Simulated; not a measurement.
# O4ClBi2Dy, r2SCAN +U: a self-consistent calculation at fixed positions

Program: an electronic-structure code (development build), plane waves with its own PAW datasets. The cell is strained, with displaced atoms. It was generated, and needn't be a real material.

## Input

Lengths are in Å, energies in eV and positions fractional. Keys for the starting density, mixing and convergence are left out.

```yaml
crystal:
  lattice:
    - [3.845792, 0.042125, -0.053089]
    - [0.042125, 3.800462, -0.013504]
    - [-0.122456, -0.031149, 9.064361]
  atoms:
    - { symbol: O, position: [0.480715, 0.015336, 0.837622], spin: 0.0 }
    - { symbol: O, position: [0.008156, 0.49313, 0.850066], spin: 0.0 }
    - { symbol: O, position: [0.501906, 0.984685, 0.160232], spin: 0.0 }
    - { symbol: O, position: [0.026861, 0.468417, 0.145105], spin: 0.0 }
    - { symbol: Cl, position: [0.970627, 0.988541, 0.497562], spin: 0.0 }
    - { symbol: Bi, position: [0.539721, 0.508799, 0.731899], spin: 0.0 }
    - { symbol: Bi, position: [0.529605, 0.488668, 0.275629], spin: 0.0 }
    - { symbol: Dy, position: [0.994362, 0.972149, 0.007572], spin: 5.0 }
kpoints:
  mp_grid: { grid: [5, 5, 2], shift: [0.5, 0.0, 0.5] }
magnetization:
  spin_polarized: true
scf:
  occupations: { method: fermi_dirac }
hamiltonian:
  pseudopotentials: { kind: paw }
  xc: r2scan
  hubbard:
    projectors: all-electron-ortho-atomic
    sites: [{ species: Dy, l: f, u_eff: 2.58 }]
    double_counting: amf
basis:
  ecutwfc: 500
```

## Result

- Free energy: -38806.5409 eV per cell, -4850.8176 eV per atom (its zero depends on the PAW datasets)
- Energy extrapolated to zero smearing: -38806.5409 eV per cell
- Valence electrons: 81
- k-points at the start of the run: 25
- Spin: collinear
- Total spin moment of the cell: about 5.0 μB

Electrons near each atom are the smooth valence density's integral over a sphere (radii in Å: O 0.95, Cl 1.28, Bi 1.40, Dy 1.40). The spheres may overlap, only waves up to 11 Å⁻¹ are summed, and the values aren't ionic charges. The spin moments are the program's own, from other spheres that don't overlap.

| Atom | Electrons | Spin moment, μB |
|---|---|---|
| O 1 | 5.77 | 0.00 |
| O 2 | 5.78 | 0.00 |
| O 3 | 5.78 | 0.00 |
| O 4 | 5.77 | 0.00 |
| Cl 5 | 6.21 | 0.00 |
| Bi 6 | 12.88 | 0.00 |
| Bi 7 | 12.75 | 0.00 |
| Dy 8 | 17.82 | 4.92 |

Eigenvalues of the Hubbard occupation matrices (spin up; spin down):

- Dy 8 4f: 1.00 1.00 1.00 1.00 1.00 1.00 1.00; 0.01 0.01 0.01 0.01 0.04 1.00 1.00

Long-wave Fourier components of the smooth valence density, as its integral over the cell times exp(-iG·r), in electrons:

| h k l | d, Å | Re | Im |
|---|---|---|---|
| 0 0 1 | 9.062 | 21.6 | -0.71 |
| 0 0 2 | 4.531 | -7.59 | -0.51 |
| 1 0 0 | 3.844 | 0.25 | 3.85 |
| 0 1 0 | 3.800 | -0.19 | 1.47 |
| 1 0 -1 | 3.574 | 13.4 | -1.25 |
| 0 1 -1 | 3.512 | 12.1 | 2.36 |
| 1 0 1 | 3.505 | 12.5 | -2.31 |
| 0 1 1 | 3.496 | 10.5 | 0.50 |
| 0 0 3 | 3.021 | -2.34 | -2.99 |
| 1 0 -2 | 2.971 | 31.9 | 0.06 |
| 0 1 -2 | 2.921 | 28.0 | 4.52 |
| 0 1 2 | 2.902 | 29.0 | 1.00 |
| 1 0 2 | 2.893 | 31.0 | -3.24 |
| 1 1 0 | 2.732 | 11.0 | -0.27 |

This state isn't known to be the ground state. An open f shell has many self-consistent states, and a run often ends in a higher one.
